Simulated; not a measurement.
# Cu2As2, r2SCAN: a self-consistent calculation at fixed positions

Program: an electronic-structure code (development build), plane waves with its own PAW datasets. The cell is a known structure type with other elements put in, at an estimated volume. It was generated, and needn't be a real material.

## Input

Lengths are in Å, energies in eV and positions fractional. Keys for the starting density, mixing and convergence are left out.

```yaml
crystal:
  lattice:
    - [2.77072358, 2.77072358, 0.0]
    - [-2.77072358, 2.77072358, 0.0]
    - [0.0, 0.0, 5.54144716]
  atoms:
    - { symbol: Cu, position: [0.0, 0.0, 0.0], spin: 2.0 }
    - { symbol: Cu, position: [0.5, 0.5, 0.5], spin: 2.0 }
    - { symbol: As, position: [0.5, 0.0, 0.25] }
    - { symbol: As, position: [0.0, 0.5, 0.75] }
kpoints:
  mp_grid: { grid: [5, 5, 3], shift: [0.5, 0.5, 0.0] }
magnetization:
  spin_polarized: true
scf:
  occupations: { method: fermi_dirac }
hamiltonian:
  pseudopotentials: { kind: paw }
  xc: r2scan
basis:
  ecutwfc: 500
```

## Result

- Free energy: -22990.3655 eV per cell, -5747.5914 eV per atom (its zero depends on the PAW datasets)
- Energy extrapolated to zero smearing: -22990.3215 eV per cell
- Valence electrons: 68
- k-points at the start of the run: 12
- Spin: collinear, with every site's spin moment under 0.01 μB

Electrons near each atom are the smooth valence density's integral over a sphere (radii in Å: Cu 1.40, As 1.40). The spheres may overlap, only waves up to 11 Å⁻¹ are summed, and the values aren't ionic charges.

| Atom | Electrons |
|---|---|
| Cu 1 | 18.58 |
| Cu 2 | 18.58 |
| As 3 | 14.00 |
| As 4 | 14.00 |

Long-wave Fourier components of the smooth valence density, as its integral over the cell times exp(-iG·r), in electrons:

| h k l | d, Å | Re | Im |
|---|---|---|---|
| 0 1 1 | 3.199 | 29.8 | -20.8 |
| 0 1 -1 | 3.199 | 29.8 | 20.8 |
| 1 0 1 | 3.199 | 29.8 | 20.8 |
| 1 0 -1 | 3.199 | 29.8 | -20.8 |
| 0 0 2 | 2.771 | 9.01 | 0.00 |
| 1 1 0 | 2.771 | 9.01 | 0.00 |
| 1 -1 0 | 2.771 | 9.01 | 0.00 |
| 0 2 0 | 1.959 | 36.3 | 0.00 |
| 1 1 2 | 1.959 | 36.3 | 0.00 |
| 1 1 -2 | 1.959 | 36.3 | 0.00 |
| 1 -1 2 | 1.959 | 36.3 | 0.00 |
| 1 -1 -2 | 1.959 | 36.3 | 0.00 |
| 2 0 0 | 1.959 | 36.3 | 0.00 |
| 0 1 3 | 1.671 | 19.3 | 11.6 |

This state isn't known to be the ground state.
